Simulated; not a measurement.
# V3NiSr, r2SCAN0: a self-consistent calculation at fixed positions

Program: an electronic-structure code (development build), plane waves with its own PAW datasets. The cell is a known structure type with other elements put in, at an estimated volume. It was generated, and needn't be a real material.

## Input

Lengths are in Å, energies in eV and positions fractional. Keys for the starting density, mixing and convergence are left out.

```yaml
crystal:
  lattice:
    - [0.0, 4.14339587, 0.0]
    - [4.14339587, 0.0, 0.0]
    - [2.07169843, 2.07169843, -4.75528963]
  atoms:
    - { symbol: V, position: [0.75, 0.25, 0.5] }
    - { symbol: V, position: [0.25, 0.75, 0.5] }
    - { symbol: V, position: [0.429, 0.429, 0.142] }
    - { symbol: Ni, position: [0.659, 0.659, 0.682] }
    - { symbol: Sr, position: [0.0, 0.0, 0.0] }
kpoints:
  mp_grid: { grid: [3, 3, 3], shift: [0, 0, 0] }
magnetization:
  spin_polarized: false
scf:
  occupations: { method: fermi_dirac }
hamiltonian:
  pseudopotentials: { kind: paw }
  xc: r2scan0
basis:
  ecutwfc: 500
```

## Result

The hybrid ran on the mesh above. Its free energy and density were then corrected to a 5×5×4 mesh, by adding the change that an r2SCAN run showed between the two meshes.

- Free energy: -18136.8542 eV per cell, -3627.3708 eV per atom (its zero depends on the PAW datasets)
- Valence electrons: 67
- k-points at the start of the run: 6
- Spin: not polarised

Electrons near each atom are the smooth valence density's integral over a sphere (radii in Å: V 1.40, Ni 1.38, Sr 1.40). The spheres may overlap, only waves up to 11 Å⁻¹ are summed, and the values aren't ionic charges.

| Atom | Electrons |
|---|---|
| V 1 | 12.33 |
| V 2 | 12.33 |
| V 3 | 12.31 |
| Ni 4 | 18.57 |
| Sr 5 | 8.30 |

Long-wave Fourier components of the smooth valence density, as its integral over the cell times exp(-iG·r), in electrons:

| h k l | d, Å | Re | Im |
|---|---|---|---|
| 0 0 1 | 4.755 | -14.2 | 6.10 |
| 0 1 0 | 3.799 | -10.9 | 8.49 |
| 0 1 1 | 3.799 | -10.9 | -8.49 |
| 1 0 0 | 3.799 | -10.9 | 8.49 |
| 1 0 1 | 3.799 | -10.9 | -8.49 |
| 1 1 1 | 2.930 | 9.94 | 0.00 |
| 1 -1 0 | 2.930 | 9.94 | 0.00 |
| 0 1 2 | 2.518 | 14.3 | 5.18 |
| 0 1 -1 | 2.518 | 14.3 | -5.18 |
| 1 0 2 | 2.518 | 14.3 | 5.18 |
| 1 0 -1 | 2.518 | 14.3 | -5.18 |
| 1 1 0 | 2.494 | 17.0 | -5.74 |
| 1 1 2 | 2.494 | 17.0 | 5.74 |
| 1 -1 1 | 2.494 | 17.0 | 5.74 |

This state isn't known to be the ground state.
